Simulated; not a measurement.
# Si2ThOs2, a composed functional: a self-consistent calculation at fixed positions

Program: an electronic-structure code (development build), plane waves with its own PAW datasets. The cell is strained, with displaced atoms. It was generated, and needn't be a real material.

## Input

Lengths are in Å, energies in eV and positions fractional. Keys for the starting density, mixing and convergence are left out.

```yaml
crystal:
  lattice:
    - [-0.017186, 4.284241, -0.04285]
    - [4.341783, -0.017186, 0.002901]
    - [2.158902, 2.183693, -4.964687]
  atoms:
    - { symbol: Si, position: [0.373414, 0.374289, 0.243428] }
    - { symbol: Si, position: [0.628303, 0.625461, 0.748276] }
    - { symbol: Th, position: [0.995149, 0.004897, 0.003552] }
    - { symbol: Os, position: [0.754638, 0.25021, 0.491334] }
    - { symbol: Os, position: [0.250016, 0.75772, 0.504093] }
kpoints:
  mp_grid: { grid: [5, 5, 4], shift: [0.5, 0.5, 0.5] }
magnetization:
  spin_polarized: false
scf:
  occupations: { method: fermi_dirac }
  lower_state_search: "off"
hamiltonian:
  pseudopotentials: { kind: paw }
  xc: { exchange: slater, correlation: pbe }
basis:
  ecutwfc: 420
```

## Result

- Free energy: -36019.1940 eV per cell, -7203.8388 eV per atom (its zero depends on the PAW datasets)
- Energy extrapolated to zero smearing: -36019.1443 eV per cell
- Valence electrons: 52
- k-points at the start of the run: 50
- Spin: not polarised

Electrons near each atom are the smooth valence density's integral over a sphere (radii in Å: Si 1.40, Th 1.40, Os 1.40). The spheres may overlap, only waves up to 11 Å⁻¹ are summed, and the values aren't ionic charges.

| Atom | Electrons |
|---|---|
| Si 1 | 3.79 |
| Si 2 | 3.80 |
| Th 3 | 8.46 |
| Os 4 | 14.91 |
| Os 5 | 14.91 |

Long-wave Fourier components of the smooth valence density, as its integral over the cell times exp(-iG·r), in electrons:

| h k l | d, Å | Re | Im |
|---|---|---|---|
| 0 0 1 | 4.944 | -18.0 | -0.54 |
| 0 1 0 | 3.977 | 3.86 | -0.20 |
| 0 1 1 | 3.974 | 1.78 | -0.39 |
| 1 0 1 | 3.960 | 3.81 | -0.01 |
| 1 0 0 | 3.902 | 3.63 | 0.19 |
| 1 -1 0 | 3.061 | -12.4 | 0.04 |
| 1 1 1 | 3.037 | -12.3 | 0.43 |
| 1 0 2 | 2.638 | 2.64 | -0.01 |
| 0 1 -1 | 2.627 | 3.92 | -0.05 |
| 0 1 2 | 2.624 | 5.23 | -0.15 |
| 1 -1 1 | 2.621 | 18.2 | 0.49 |
| 1 1 2 | 2.603 | 17.9 | -0.29 |
| 1 0 -1 | 2.587 | 2.64 | 0.14 |
| 1 -1 -1 | 2.585 | 17.7 | 0.15 |

This state isn't known to be the ground state.
